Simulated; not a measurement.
# Cu2F2, a composed functional: a self-consistent calculation at fixed positions

Program: an electronic-structure code (development build), plane waves with its own PAW datasets. The cell is strained, with displaced atoms. It was generated, and needn't be a real material.

## Input

Lengths are in Å, energies in eV and positions fractional. Keys for the starting density, mixing and convergence are left out.

```yaml
crystal:
  lattice:
    - [-2.1407, 0.019404, 2.127541]
    - [2.160201, 0.000342, 2.147042]
    - [-0.019062, 4.284101, 0.019746]
  atoms:
    - { symbol: Cu, position: [0.961013, 0.000693, 0.993943], spin: 1.0 }
    - { symbol: Cu, position: [0.462438, 0.51263, 0.496904], spin: 1.0 }
    - { symbol: F, position: [0.987687, 0.526137, 0.253005], spin: 0.0 }
    - { symbol: F, position: [0.520913, 0.983775, 0.765946], spin: 0.0 }
kpoints:
  mp_grid: { grid: [4, 4, 3], shift: [0, 0, 0] }
magnetization:
  spin_polarized: true
scf:
  occupations: { method: gaussian, width: 0.2466 }
hamiltonian:
  pseudopotentials: { kind: paw }
  xc:
    exchange: pbe
    correlation: pbe
    exx: { coeff: 0.488, omega: 0.19 }
basis:
  ecutwfc: 420
```

## Result

The hybrid ran on the mesh above. Its free energy and density were then corrected to a 6×6×4 mesh, by adding the change that a PBE run showed between the two meshes.

- Free energy: -14859.5439 eV per cell, -3714.8860 eV per atom (its zero depends on the PAW datasets)
- Valence electrons: 52
- k-points at the start of the run: 26
- Spin: collinear, with every site's spin moment under 0.01 μB

Electrons near each atom are the smooth valence density's integral over a sphere (radii in Å: Cu 1.40, F 0.96). The spheres may overlap, only waves up to 11 Å⁻¹ are summed, and the values aren't ionic charges.

| Atom | Electrons |
|---|---|
| Cu 1 | 20.20 |
| Cu 2 | 19.68 |
| F 3 | 6.94 |
| F 4 | 7.01 |

Long-wave Fourier components of the smooth valence density, as its integral over the cell times exp(-iG·r), in electrons:

| h k l | d, Å | Re | Im |
|---|---|---|---|
| 0 0 1 | 4.284 | 0.50 | 0.28 |
| 0 1 0 | 3.046 | 0.09 | 2.57 |
| 1 0 0 | 3.018 | 0.00 | 1.28 |
| 0 1 1 | 2.483 | 27.7 | 9.33 |
| 1 0 1 | 2.482 | 25.1 | -2.42 |
| 0 1 -1 | 2.482 | 27.1 | -11.5 |
| 1 0 -1 | 2.452 | 25.8 | 15.3 |
| 1 -1 0 | 2.150 | 15.1 | 6.83 |
| 0 0 2 | 2.142 | 15.9 | 2.44 |
| 1 1 0 | 2.137 | 15.3 | 5.34 |
| 1 -1 1 | 1.929 | -1.95 | -0.39 |
| 1 1 1 | 1.919 | -0.36 | 1.13 |
| 1 -1 -1 | 1.915 | 1.71 | -0.83 |
| 1 1 -1 | 1.905 | -0.67 | 0.72 |

This state isn't known to be the ground state.
